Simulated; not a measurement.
# Co3CeB2, PBE: a self-consistent calculation at fixed positions

Program: an electronic-structure code (development build), plane waves with its own PAW datasets. The cell is a known structure type with other elements put in, then strained and with its atoms displaced. It was generated, and needn't be a real material.

## Input

Lengths are in Å, energies in eV and positions fractional. Keys for the starting density, mixing and convergence are left out.

```yaml
crystal:
  lattice:
    - [2.57686, 4.347519, 0.085531]
    - [-2.581112, 4.349974, 0.002735]
    - [0.04975, 0.030621, 3.150861]
  atoms:
    - { symbol: Co, position: [0.507213, 0.52833, 0.474984] }
    - { symbol: Co, position: [0.471693, 0.019041, 0.518759] }
    - { symbol: Co, position: [0.041395, 0.491679, 0.497527] }
    - { symbol: Ce, position: [0.023033, 0.980143, 0.980241] }
    - { symbol: B, position: [0.316874, 0.327764, 0.990525] }
    - { symbol: B, position: [0.668884, 0.633416, 0.040653] }
kpoints:
  mp_grid: { grid: [4, 4, 6], shift: [0.5, 0.5, 0.0] }
magnetization:
  spin_polarized: false
scf:
  occupations: { method: fermi_dirac }
  lower_state_search: "off"
hamiltonian:
  pseudopotentials: { kind: paw }
  xc: pbe
basis:
  ecutwfc: 420
```

## Result

- Free energy: -22267.7497 eV per cell, -3711.2916 eV per atom (its zero depends on the PAW datasets)
- Energy extrapolated to zero smearing: -22267.6800 eV per cell
- Valence electrons: 69
- k-points at the start of the run: 48
- Spin: not polarised

Electrons near each atom are the smooth valence density's integral over a sphere (radii in Å: Co 1.39, Ce 1.40, B 1.15). The spheres may overlap, only waves up to 11 Å⁻¹ are summed, and the values aren't ionic charges.

| Atom | Electrons |
|---|---|
| Co 1 | 17.39 |
| Co 2 | 17.18 |
| Co 3 | 17.30 |
| Ce 4 | 9.54 |
| B 5 | 3.01 |
| B 6 | 3.08 |

Long-wave Fourier components of the smooth valence density, as its integral over the cell times exp(-iG·r), in electrons:

| h k l | d, Å | Re | Im |
|---|---|---|---|
| 0 1 0 | 4.438 | -9.48 | 0.72 |
| 1 0 0 | 4.432 | -9.38 | -6.94 |
| 1 1 0 | 4.348 | -9.18 | -1.59 |
| 0 0 1 | 3.149 | -30.7 | -0.41 |
| 1 0 1 | 2.614 | 14.8 | 4.83 |
| 0 1 -1 | 2.589 | 12.9 | -3.76 |
| 1 -1 0 | 2.578 | -5.44 | 0.63 |
| 1 1 1 | 2.575 | 13.4 | -1.89 |
| 0 1 1 | 2.548 | 14.1 | 4.09 |
| 1 2 0 | 2.528 | -5.67 | 4.40 |
| 1 1 -1 | 2.527 | 14.3 | 3.14 |
| 2 1 0 | 2.525 | -5.11 | 10.9 |
| 1 0 -1 | 2.523 | 13.0 | 3.11 |
| 0 2 0 | 2.219 | 31.8 | -4.62 |

This state isn't known to be the ground state.
